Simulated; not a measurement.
# V2P2Na2O10, PBE: a self-consistent calculation at fixed positions

Program: an electronic-structure code (development build), plane waves with its own PAW datasets. The cell is disordered. It was generated, and needn't be a real material.

## Input

Lengths are in Å, energies in eV and positions fractional. Keys for the starting density, mixing and convergence are left out.

```yaml
crystal:
  lattice:
    - [8.528174, -0.505934, 0.409835]
    - [-0.823415, 6.552735, 2.094015]
    - [1.677392, -0.337976, 6.890354]
  atoms:
    - { symbol: V, position: [0.969934, 0.112418, 0.195174] }
    - { symbol: V, position: [0.623601, 0.111059, 0.643216] }
    - { symbol: P, position: [0.764046, 0.700275, 0.58193] }
    - { symbol: P, position: [0.417982, 0.799956, 0.280145] }
    - { symbol: Na, position: [0.352562, 0.2617, 0.332656] }
    - { symbol: Na, position: [0.079218, 0.512027, 0.694297] }
    - { symbol: O, position: [0.65599, 0.359181, 0.932924] }
    - { symbol: O, position: [0.478362, 0.649828, 0.964069] }
    - { symbol: O, position: [0.168995, 0.602247, 0.104866] }
    - { symbol: O, position: [0.794957, 0.670744, 0.947054] }
    - { symbol: O, position: [0.082214, 0.857328, 0.911817] }
    - { symbol: O, position: [0.721289, 0.963912, 0.009458] }
    - { symbol: O, position: [0.992749, 0.043721, 0.661722] }
    - { symbol: O, position: [0.445632, 0.697414, 0.646859] }
    - { symbol: O, position: [0.909286, 0.466863, 0.366578] }
    - { symbol: O, position: [0.675264, 0.56172, 0.301048] }
kpoints:
  mp_grid: { grid: [3, 3, 3], shift: [0.5, 0.5, 0.0] }
magnetization:
  spin_polarized: false
scf:
  occupations: { method: fermi_dirac }
  lower_state_search: "off"
hamiltonian:
  pseudopotentials: { kind: paw }
  xc: pbe
basis:
  ecutwfc: 420
```

## Result

- Free energy: -15931.6970 eV per cell, -995.7311 eV per atom (its zero depends on the PAW datasets)
- Energy extrapolated to zero smearing: -15931.1370 eV per cell
- Valence electrons: 114
- k-points at the start of the run: 14
- Spin: not polarised

Electrons near each atom are the smooth valence density's integral over a sphere (radii in Å: V 1.40, P 1.39, Na 1.40, O 0.95). The spheres may overlap, only waves up to 11 Å⁻¹ are summed, and the values aren't ionic charges.

| Atom | Electrons |
|---|---|
| V 1 | 11.23 |
| V 2 | 11.19 |
| P 3 | 3.51 |
| P 4 | 3.58 |
| Na 5 | 8.07 |
| Na 6 | 8.05 |
| O 7 | 5.18 |
| O 8 | 5.13 |
| O 9 | 5.13 |
| O 10 | 5.07 |
| O 11 | 5.12 |
| O 12 | 5.15 |
| O 13 | 5.19 |
| O 14 | 5.20 |
| O 15 | 5.18 |
| O 16 | 5.15 |

Long-wave Fourier components of the smooth valence density, as its integral over the cell times exp(-iG·r), in electrons:

| h k l | d, Å | Re | Im |
|---|---|---|---|
| 1 0 0 | 7.963 | 4.30 | 16.1 |
| 0 1 0 | 6.564 | -3.67 | 4.51 |
| 0 0 1 | 6.531 | 5.01 | 1.25 |
| 1 0 1 | 6.151 | -0.91 | -1.28 |
| 1 -1 0 | 5.786 | 1.19 | 9.25 |
| 0 1 1 | 5.460 | -8.94 | 16.0 |
| 1 1 1 | 4.680 | 0.63 | 3.26 |
| 1 1 0 | 4.560 | 6.51 | 2.87 |
| 1 0 -1 | 4.385 | 9.30 | 6.67 |
| 1 -1 -1 | 4.344 | 7.51 | 14.2 |
| 1 -1 1 | 4.318 | 5.65 | -12.8 |
| 0 1 -1 | 4.091 | 9.75 | 8.43 |
| 2 0 1 | 4.050 | 14.9 | -2.88 |
| 2 0 0 | 3.981 | 11.8 | -9.28 |

This state isn't known to be the ground state.
